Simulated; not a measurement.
# Ga2F2Zn2Sb2, a composed functional: a self-consistent calculation at fixed positions

Program: an electronic-structure code (development build), plane waves with its own PAW datasets. The cell is a known structure type with other elements put in, then strained and with its atoms displaced. It was generated, and needn't be a real material.

## Input

Lengths are in Å, energies in eV and positions fractional. Keys for the starting density, mixing and convergence are left out.

```yaml
crystal:
  lattice:
    - [3.973124, 0.036272, 0.072943]
    - [0.036272, 4.098227, 0.005181]
    - [0.160714, 0.011415, 8.735371]
  atoms:
    - { symbol: Ga, position: [0.73406, 0.766885, 0.350779] }
    - { symbol: Ga, position: [0.225189, 0.260385, 0.653635] }
    - { symbol: F, position: [0.233796, 0.780611, 0.499691] }
    - { symbol: F, position: [0.753624, 0.245314, 0.499695] }
    - { symbol: Zn, position: [0.241359, 0.742906, 0.007773] }
    - { symbol: Zn, position: [0.772474, 0.244934, 0.995541] }
    - { symbol: Sb, position: [0.241628, 0.257151, 0.166644] }
    - { symbol: Sb, position: [0.723766, 0.746106, 0.840622] }
kpoints:
  mp_grid: { grid: [5, 5, 2], shift: [0.5, 0.5, 0.0] }
magnetization:
  spin_polarized: false
scf:
  occupations: { method: fermi_dirac }
  lower_state_search: "off"
hamiltonian:
  pseudopotentials: { kind: paw }
  xc: { exchange: rpw86, correlation: pbe }
basis:
  ecutwfc: 420
```

## Result

- Free energy: -29021.8554 eV per cell, -3627.7319 eV per atom (its zero depends on the PAW datasets)
- Energy extrapolated to zero smearing: -29021.8003 eV per cell
- Valence electrons: 94
- k-points at the start of the run: 26
- Spin: not polarised

Electrons near each atom are the smooth valence density's integral over a sphere (radii in Å: Ga 1.40, F 0.96, Zn 1.40, Sb 1.40). The spheres may overlap, only waves up to 11 Å⁻¹ are summed, and the values aren't ionic charges.

| Atom | Electrons |
|---|---|
| Ga 1 | 11.58 |
| Ga 2 | 11.57 |
| F 3 | 6.64 |
| F 4 | 6.64 |
| Zn 5 | 11.83 |
| Zn 6 | 11.79 |
| Sb 7 | 13.41 |
| Sb 8 | 13.43 |

Long-wave Fourier components of the smooth valence density, as its integral over the cell times exp(-iG·r), in electrons:

| h k l | d, Å | Re | Im |
|---|---|---|---|
| 0 0 1 | 8.731 | 9.27 | -0.39 |
| 0 0 2 | 4.365 | 14.9 | 0.31 |
| 0 1 0 | 4.098 | 0.89 | -0.14 |
| 1 0 0 | 3.971 | 2.00 | -0.11 |
| 0 1 1 | 3.712 | -2.83 | -0.87 |
| 0 1 -1 | 3.707 | -1.30 | 1.48 |
| 1 0 1 | 3.666 | -1.96 | 0.15 |
| 1 0 -1 | 3.565 | 2.10 | -0.22 |
| 1 0 2 | 2.993 | -31.3 | -2.67 |
| 0 1 2 | 2.991 | -30.0 | 2.72 |
| 0 1 -2 | 2.985 | 32.6 | -0.60 |
| 0 0 3 | 2.910 | 5.51 | -0.10 |
| 1 0 -2 | 2.885 | 35.3 | 4.92 |
| 1 1 0 | 2.877 | -7.54 | -2.96 |

This state isn't known to be the ground state.
